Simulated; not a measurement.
# ITmO4Bi2, PBE: a self-consistent calculation at fixed positions

Program: an electronic-structure code (development build), plane waves with its own PAW datasets. The cell is a slab in vacuum. It was generated, and needn't be a real material.

## Input

Lengths are in Å, energies in eV and positions fractional. Keys for the starting density, mixing and convergence are left out.

```yaml
crystal:
  lattice:
    - [9.713667, 0.0, 0.0]
    - [-0.071481, -3.962024, 0.0]
    - [0.0, 0.0, 11.603572]
  atoms:
    - { symbol: I, position: [0.497064, 0.020096, 0.253955] }
    - { symbol: Tm, position: [0.991816, 0.959293, 0.260671] }
    - { symbol: O, position: [0.872639, 0.041243, 0.090249] }
    - { symbol: O, position: [0.852628, 0.50957, 0.262299] }
    - { symbol: O, position: [0.138968, 0.017443, 0.090592] }
    - { symbol: O, position: [0.130548, 0.54226, 0.251765] }
    - { symbol: Bi, position: [0.745757, 0.528886, 0.084628] }
    - { symbol: Bi, position: [0.247106, 0.45217, 0.089852] }
kpoints:
  mp_grid: { grid: [2, 5, 1], shift: [0.5, 0.0, 0.0] }
magnetization:
  spin_polarized: false
scf:
  occupations: { method: fermi_dirac }
  lower_state_search: "off"
hamiltonian:
  pseudopotentials: { kind: paw }
  xc: pbe
basis:
  ecutwfc: 420
```

## Result

- Free energy: -47486.7362 eV per cell, -5935.8420 eV per atom (its zero depends on the PAW datasets)
- Energy extrapolated to zero smearing: -47486.4869 eV per cell
- Valence electrons: 94
- k-points at the start of the run: 5
- Spin: not polarised

Electrons near each atom are the smooth valence density's integral over a sphere (radii in Å: I 1.40, Tm 1.40, O 0.95, Bi 1.40). The spheres may overlap, only waves up to 11 Å⁻¹ are summed, and the values aren't ionic charges.

| Atom | Electrons |
|---|---|
| I 1 | 15.02 |
| Tm 2 | 20.85 |
| O 3 | 5.54 |
| O 4 | 5.54 |
| O 5 | 5.62 |
| O 6 | 5.59 |
| Bi 7 | 12.56 |
| Bi 8 | 12.79 |

Long-wave Fourier components of the smooth valence density, as its integral over the cell times exp(-iG·r), in electrons:

| h k l | d, Å | Re | Im |
|---|---|---|---|
| 0 0 1 | 11.604 | 31.7 | -71.7 |
| 1 0 0 | 9.712 | 21.1 | 0.91 |
| 1 0 1 | 7.448 | 5.99 | -17.5 |
| 1 0 -1 | 7.448 | 4.68 | 16.7 |
| 0 0 2 | 5.802 | -30.1 | -27.5 |
| 1 0 2 | 4.981 | -10.8 | -4.64 |
| 1 0 -2 | 4.981 | -8.10 | 3.60 |
| 2 0 0 | 4.856 | 7.30 | 1.35 |
| 2 0 1 | 4.480 | -18.7 | -19.2 |
| 2 0 -1 | 4.480 | -22.1 | 16.9 |
| 0 1 0 | 3.962 | 10.4 | 1.64 |
| 0 0 3 | 3.868 | 3.14 | 10.2 |
| 0 1 1 | 3.749 | -5.11 | -17.2 |
| 0 1 -1 | 3.749 | -11.0 | 11.7 |

This state isn't known to be the ground state.
